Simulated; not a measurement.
# FRb, r2SCAN: a self-consistent calculation at fixed positions

Program: an electronic-structure code (development build), plane waves with its own PAW datasets. The system is an isolated atom, molecule or cluster in a periodic box.

## Input

Lengths are in Å, energies in eV and positions fractional. Keys for the starting density, mixing and convergence are left out.

```yaml
crystal:
  lattice:
    - [12.495844, 0.0, 0.0]
    - [0.0, 12.667792, 0.0]
    - [0.0, 0.0, 10.558753]
  atoms:
    - { symbol: F, position: [0.700615, 0.124987, 0.88111] }
    - { symbol: Rb, position: [0.614672, 0.395287, 0.927112] }
kpoints:
  mp_grid: { grid: [1, 1, 1], shift: [0.0, 0.0, 0.0] }
magnetization:
  spin_polarized: false
scf:
  occupations: { method: fermi_dirac }
  lower_state_search: "off"
hamiltonian:
  pseudopotentials: { kind: paw }
  xc: r2scan
basis:
  ecutwfc: 500
```

## Result

- Free energy: -4086.7795 eV per cell, -2043.3898 eV per atom (its zero depends on the PAW datasets)
- Energy extrapolated to zero smearing: -4086.7789 eV per cell
- Valence electrons: 16
- k-points at the start of the run: 1
- Spin: not polarised

Electrons near each atom are the smooth valence density's integral over a sphere (radii in Å: F 0.96, Rb 1.40). The spheres may overlap, only waves up to 11 Å⁻¹ are summed, and the values aren't ionic charges.

| Atom | Electrons |
|---|---|
| F 1 | 6.62 |
| Rb 2 | 7.41 |

Long-wave Fourier components of the smooth valence density, as its integral over the cell times exp(-iG·r), in electrons:

| h k l | d, Å | Re | Im |
|---|---|---|---|
| 0 1 0 | 12.668 | -0.70 | -10.3 |
| 1 0 0 | 12.496 | -8.22 | 12.5 |
| 0 0 1 | 10.559 | 12.5 | 8.59 |
| 1 1 0 | 8.896 | 11.0 | 6.24 |
| 1 -1 0 | 8.896 | -5.31 | -3.92 |
| 0 1 1 | 8.111 | 4.24 | -6.94 |
| 0 1 -1 | 8.111 | -6.97 | -8.94 |
| 1 0 1 | 8.065 | -13.6 | 5.59 |
| 1 0 -1 | 8.065 | 0.33 | 13.6 |
| 1 1 1 | 6.803 | 4.62 | 9.79 |
| 1 1 -1 | 6.803 | 13.0 | -1.05 |
| 1 -1 1 | 6.803 | -2.74 | -7.65 |
| 1 -1 -1 | 6.803 | -4.39 | 0.02 |
| 0 2 0 | 6.334 | 1.72 | -0.53 |

This state isn't known to be the ground state.
